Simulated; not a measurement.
# Tl3S3As, a composed functional: a self-consistent calculation at fixed positions

Program: an electronic-structure code (development build), plane waves with its own PAW datasets. The cell is a known structure type with other elements put in, then strained and with its atoms displaced. It was generated, and needn't be a real material.

## Input

Lengths are in Å, energies in eV and positions fractional. Keys for the starting density, mixing and convergence are left out.

```yaml
crystal:
  lattice:
    - [4.906122, 2.789781, 2.403997]
    - [-4.814001, 2.735792, 2.276795]
    - [-0.000695, -5.469149, 2.272399]
  atoms:
    - { symbol: Tl, position: [0.194615, 0.191073, 0.592622] }
    - { symbol: Tl, position: [0.586967, 0.193894, 0.187862] }
    - { symbol: Tl, position: [0.19433, 0.599103, 0.206179] }
    - { symbol: S, position: [0.654572, 0.668323, 0.055258] }
    - { symbol: S, position: [0.056944, 0.648869, 0.64804] }
    - { symbol: S, position: [0.640434, 0.026643, 0.640469] }
    - { symbol: As, position: [0.761641, 0.75124, 0.747136] }
kpoints:
  mp_grid: { grid: [4, 4, 4], shift: [0.0, 0.5, 0.0] }
magnetization:
  spin_polarized: false
scf:
  occupations: { method: fermi_dirac }
  lower_state_search: "off"
hamiltonian:
  pseudopotentials: { kind: paw }
  xc: { exchange: r2scan, correlation: pbe }
total_charge: -1
basis:
  ecutwfc: 500
```

## Result

- Free energy: -41944.8951 eV per cell, -5992.1279 eV per atom (its zero depends on the PAW datasets)
- Energy extrapolated to zero smearing: -41944.8510 eV per cell
- Valence electrons: 73
- k-points at the start of the run: 32
- Spin: not polarised

Electrons near each atom are the smooth valence density's integral over a sphere (radii in Å: Tl 1.40, S 1.32, As 1.40). The spheres may overlap, only waves up to 11 Å⁻¹ are summed, and the values aren't ionic charges.

| Atom | Electrons |
|---|---|
| Tl 1 | 11.21 |
| Tl 2 | 11.21 |
| Tl 3 | 11.22 |
| S 4 | 5.38 |
| S 5 | 5.39 |
| S 6 | 5.44 |
| As 7 | 14.42 |

Long-wave Fourier components of the smooth valence density, as its integral over the cell times exp(-iG·r), in electrons:

| h k l | d, Å | Re | Im |
|---|---|---|---|
| 1 0 0 | 5.440 | -2.15 | 4.73 |
| 0 1 0 | 5.300 | -1.54 | 6.71 |
| 0 0 1 | 5.269 | -3.52 | 4.89 |
| 1 -1 0 | 4.859 | 3.80 | -0.76 |
| 1 0 -1 | 4.801 | 3.53 | -0.17 |
| 0 1 -1 | 4.756 | 4.33 | -1.14 |
| 1 -1 1 | 3.595 | -4.39 | 21.9 |
| 1 1 -1 | 3.567 | -4.40 | 22.3 |
| 1 -1 -1 | 3.549 | -5.20 | -22.8 |
| 1 0 1 | 3.224 | -15.6 | 13.5 |
| 1 1 0 | 3.220 | -16.0 | 13.1 |
| 0 1 1 | 3.177 | -14.4 | 11.5 |
| 2 -1 0 | 2.927 | 7.66 | 9.60 |
| 2 0 -1 | 2.907 | 8.79 | 9.43 |

This state isn't known to be the ground state.
